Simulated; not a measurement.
# Zn4C4O11N, a composed functional: a self-consistent calculation at fixed positions

Program: an electronic-structure code (development build), plane waves with its own PAW datasets. The cell is a crystal's, with a point defect. It was generated, and needn't be a real material.

## Input

Lengths are in Å, energies in eV and positions fractional. Keys for the starting density, mixing and convergence are left out.

```yaml
crystal:
  lattice:
    - [7.114865, 4.107675, -0.04468]
    - [-2.465349, 4.270015, -0.043012]
    - [-2.419383, 1.396416, 5.088264]
  atoms:
    - { symbol: Zn, position: [0.005989, 0.015586, 0.992123] }
    - { symbol: Zn, position: [0.512352, 0.504386, 0.002868] }
    - { symbol: Zn, position: [0.243074, 0.265862, 0.509142] }
    - { symbol: Zn, position: [0.755936, 0.773216, 0.503732] }
    - { symbol: C, position: [0.117724, 0.631193, 0.761796] }
    - { symbol: C, position: [0.633876, 0.126948, 0.756953] }
    - { symbol: C, position: [0.375639, 0.89678, 0.253849] }
    - { symbol: C, position: [0.870243, 0.38261, 0.248259] }
    - { symbol: O, position: [0.264739, 0.485916, 0.762081] }
    - { symbol: O, position: [0.752063, 0.000748, 0.718338] }
    - { symbol: O, position: [0.125069, 0.915272, 0.746352] }
    - { symbol: O, position: [0.61834, 0.393086, 0.751939] }
    - { symbol: O, position: [0.50604, 0.978292, 0.789133] }
    - { symbol: O, position: [0.978097, 0.483262, 0.747593] }
    - { symbol: "N", position: [0.243536, 0.004658, 0.231055] }
    - { symbol: O, position: [0.738462, 0.526951, 0.239515] }
    - { symbol: O, position: [0.376632, 0.588134, 0.238001] }
    - { symbol: O, position: [0.893854, 0.090863, 0.251933] }
    - { symbol: O, position: [0.012247, 0.498518, 0.267758] }
    - { symbol: O, position: [0.500544, 0.044667, 0.243603] }
kpoints:
  mp_grid: { grid: [3, 4, 4], shift: [0.0, 0.5, 0.0] }
magnetization:
  spin_polarized: false
scf:
  occupations: { method: fermi_dirac }
  lower_state_search: "off"
hamiltonian:
  pseudopotentials: { kind: paw }
  xc: { exchange: { slater: 0.13, rpw86: 0.87 }, correlation: pbe }
basis:
  ecutwfc: 420
```

## Result

- Free energy: -20979.4709 eV per cell, -1048.9735 eV per atom (its zero depends on the PAW datasets)
- Energy extrapolated to zero smearing: -20979.4047 eV per cell
- Valence electrons: 135
- k-points at the start of the run: 24
- Spin: not polarised

Electrons near each atom are the smooth valence density's integral over a sphere (radii in Å: Zn 1.40, C 1.06, O 0.95, N 1.02). The spheres may overlap, only waves up to 11 Å⁻¹ are summed, and the values aren't ionic charges.

| Atom | Electrons |
|---|---|
| Zn 1 | 11.25 |
| Zn 2 | 11.35 |
| Zn 3 | 11.11 |
| Zn 4 | 11.19 |
| C 5 | 4.96 |
| C 6 | 5.93 |
| C 7 | 5.73 |
| C 8 | 5.44 |
| O 9 | 5.77 |
| O 10 | 5.99 |
| O 11 | 5.82 |
| O 12 | 5.90 |
| O 13 | 5.94 |
| O 14 | 5.84 |
| N 15 | 5.40 |
| O 16 | 5.94 |
| O 17 | 5.61 |
| O 18 | 5.75 |
| O 19 | 5.91 |
| O 20 | 5.95 |

Long-wave Fourier components of the smooth valence density, as its integral over the cell times exp(-iG·r), in electrons:

| h k l | d, Å | Re | Im |
|---|---|---|---|
| 1 0 0 | 7.913 | 0.51 | 1.67 |
| 0 0 1 | 5.101 | 1.70 | 1.91 |
| 1 0 -1 | 4.935 | -3.08 | -1.68 |
| 0 1 0 | 4.470 | -0.07 | -2.64 |
| 0 1 1 | 4.408 | -0.01 | 1.49 |
| 1 1 0 | 4.096 | -0.44 | 1.00 |
| 1 -1 -1 | 4.065 | 0.78 | -2.93 |
| 2 0 0 | 3.956 | 2.40 | -2.13 |
| 1 0 1 | 3.843 | -3.48 | -1.01 |
| 1 -1 0 | 3.716 | 14.6 | 2.48 |
| 1 1 1 | 3.668 | 14.1 | -4.83 |
| 2 0 -1 | 3.636 | 11.6 | 0.40 |
| 2 1 0 | 3.145 | -0.69 | -3.17 |
| 2 -1 -1 | 3.138 | -4.86 | 1.78 |

This state isn't known to be the ground state.
